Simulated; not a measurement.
# Cu3P2O8, PBEsol: a self-consistent calculation at fixed positions

Program: an electronic-structure code (development build), plane waves with its own PAW datasets. The cell is disordered. It was generated, and needn't be a real material.

## Input

Lengths are in Å, energies in eV and positions fractional. Keys for the starting density, mixing and convergence are left out.

```yaml
crystal:
  lattice:
    - [5.698151, 0.691271, -0.838795]
    - [0.729189, 5.815342, -0.59992]
    - [-0.997319, -0.782355, 4.928091]
  atoms:
    - { symbol: Cu, position: [0.110066, 0.514023, 0.049386] }
    - { symbol: Cu, position: [0.578928, 0.634997, 0.033495] }
    - { symbol: Cu, position: [0.511694, 0.053138, 0.422729] }
    - { symbol: P, position: [0.071326, 0.189988, 0.55549] }
    - { symbol: P, position: [0.788536, 0.882585, 0.853681] }
    - { symbol: O, position: [0.128801, 0.927839, 0.181888] }
    - { symbol: O, position: [0.643906, 0.337338, 0.289192] }
    - { symbol: O, position: [0.949029, 0.824999, 0.390703] }
    - { symbol: O, position: [0.414806, 0.457741, 0.5605] }
    - { symbol: O, position: [0.225889, 0.090495, 0.97197] }
    - { symbol: O, position: [0.445307, 0.255628, 0.886203] }
    - { symbol: O, position: [0.840577, 0.256362, 0.022312] }
    - { symbol: O, position: [0.156321, 0.77848, 0.767816] }
kpoints:
  mp_grid: { grid: [4, 3, 4], shift: [0.0, 0.5, 0.0] }
magnetization:
  spin_polarized: false
scf:
  occupations: { method: fermi_dirac }
  lower_state_search: "off"
hamiltonian:
  pseudopotentials: { kind: paw }
  xc: pbesol
basis:
  ecutwfc: 420
```

## Result

- Free energy: -25702.3071 eV per cell, -1977.1005 eV per atom (its zero depends on the PAW datasets)
- Energy extrapolated to zero smearing: -25702.1832 eV per cell
- Valence electrons: 115
- k-points at the start of the run: 26
- Spin: not polarised

Electrons near each atom are the smooth valence density's integral over a sphere (radii in Å: Cu 1.40, P 1.39, O 0.95). The spheres may overlap, only waves up to 11 Å⁻¹ are summed, and the values aren't ionic charges.

| Atom | Electrons |
|---|---|
| Cu 1 | 18.08 |
| Cu 2 | 18.08 |
| Cu 3 | 18.18 |
| P 4 | 3.93 |
| P 5 | 4.10 |
| O 6 | 5.41 |
| O 7 | 5.26 |
| O 8 | 5.31 |
| O 9 | 5.27 |
| O 10 | 5.33 |
| O 11 | 5.31 |
| O 12 | 5.35 |
| O 13 | 5.29 |

Long-wave Fourier components of the smooth valence density, as its integral over the cell times exp(-iG·r), in electrons:

| h k l | d, Å | Re | Im |
|---|---|---|---|
| 0 1 0 | 5.578 | -4.16 | 0.61 |
| 1 0 0 | 5.348 | -12.7 | -7.44 |
| 0 0 1 | 4.664 | 23.2 | -15.3 |
| 1 1 0 | 4.250 | -5.14 | 8.57 |
| 1 0 -1 | 4.200 | 6.64 | -7.03 |
| 1 1 -1 | 4.037 | 5.13 | -21.0 |
| 0 1 -1 | 4.004 | -28.9 | 11.4 |
| 1 -1 0 | 3.562 | -4.75 | -6.93 |
| 0 1 1 | 3.264 | -28.4 | 7.23 |
| 1 0 1 | 3.084 | 18.4 | -2.48 |
| 1 -1 -1 | 2.932 | 11.3 | 4.21 |
| 0 2 0 | 2.789 | 13.7 | -14.1 |
| 2 1 -1 | 2.771 | -16.2 | 33.3 |
| 1 2 -1 | 2.770 | 31.4 | -8.11 |

This state isn't known to be the ground state.
